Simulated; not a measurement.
# TiPt3, PBE: a self-consistent calculation at fixed positions

Program: an electronic-structure code (development build), plane waves with its own PAW datasets. The cell is disordered. It was generated, and needn't be a real material.

## Input

Lengths are in Å, energies in eV and positions fractional. Keys for the starting density, mixing and convergence are left out.

```yaml
crystal:
  lattice:
    - [3.275132, 0.016905, -0.287831]
    - [0.319579, 4.410784, -1.289855]
    - [0.162713, -0.032121, 4.452233]
  atoms:
    - { symbol: Ti, position: [0.84352, 0.233485, 0.977623] }
    - { symbol: Pt, position: [0.55691, 0.697214, 0.696036] }
    - { symbol: Pt, position: [0.095396, 0.754613, 0.138007] }
    - { symbol: Pt, position: [0.489249, 0.151703, 0.445038] }
kpoints:
  mp_grid: { grid: [6, 4, 4], shift: [0.5, 0.5, 0.5] }
magnetization:
  spin_polarized: false
scf:
  occupations: { method: fermi_dirac }
  lower_state_search: "off"
hamiltonian:
  pseudopotentials: { kind: paw }
  xc: pbe
basis:
  ecutwfc: 420
```

## Result

- Free energy: -40069.0060 eV per cell, -10017.2515 eV per atom (its zero depends on the PAW datasets)
- Energy extrapolated to zero smearing: -40068.9507 eV per cell
- Valence electrons: 66
- k-points at the start of the run: 48
- Spin: not polarised

Electrons near each atom are the smooth valence density's integral over a sphere (radii in Å: Ti 1.40, Pt 1.40). The spheres may overlap, only waves up to 11 Å⁻¹ are summed, and the values aren't ionic charges.

| Atom | Electrons |
|---|---|
| Ti 1 | 11.11 |
| Pt 2 | 17.24 |
| Pt 3 | 17.37 |
| Pt 4 | 17.36 |

Long-wave Fourier components of the smooth valence density, as its integral over the cell times exp(-iG·r), in electrons:

| h k l | d, Å | Re | Im |
|---|---|---|---|
| 0 1 0 | 4.400 | 4.91 | 6.72 |
| 0 0 1 | 4.270 | 0.32 | -0.88 |
| 0 1 -1 | 3.613 | -0.41 | 12.2 |
| 1 0 0 | 3.271 | -8.64 | 3.22 |
| 1 1 0 | 2.743 | 5.25 | 2.75 |
| 0 1 1 | 2.708 | -6.47 | -0.77 |
| 1 0 -1 | 2.628 | 28.5 | 12.0 |
| 1 0 1 | 2.567 | 11.9 | -8.92 |
| 1 1 -1 | 2.545 | -2.52 | -0.14 |
| 1 -1 0 | 2.521 | -8.71 | -4.31 |
| 1 -1 1 | 2.320 | -18.7 | 12.5 |
| 0 2 -1 | 2.227 | -8.26 | 7.23 |
| 0 2 0 | 2.200 | -20.9 | -12.3 |
| 0 1 -2 | 2.176 | -11.2 | -20.4 |

This state isn't known to be the ground state.
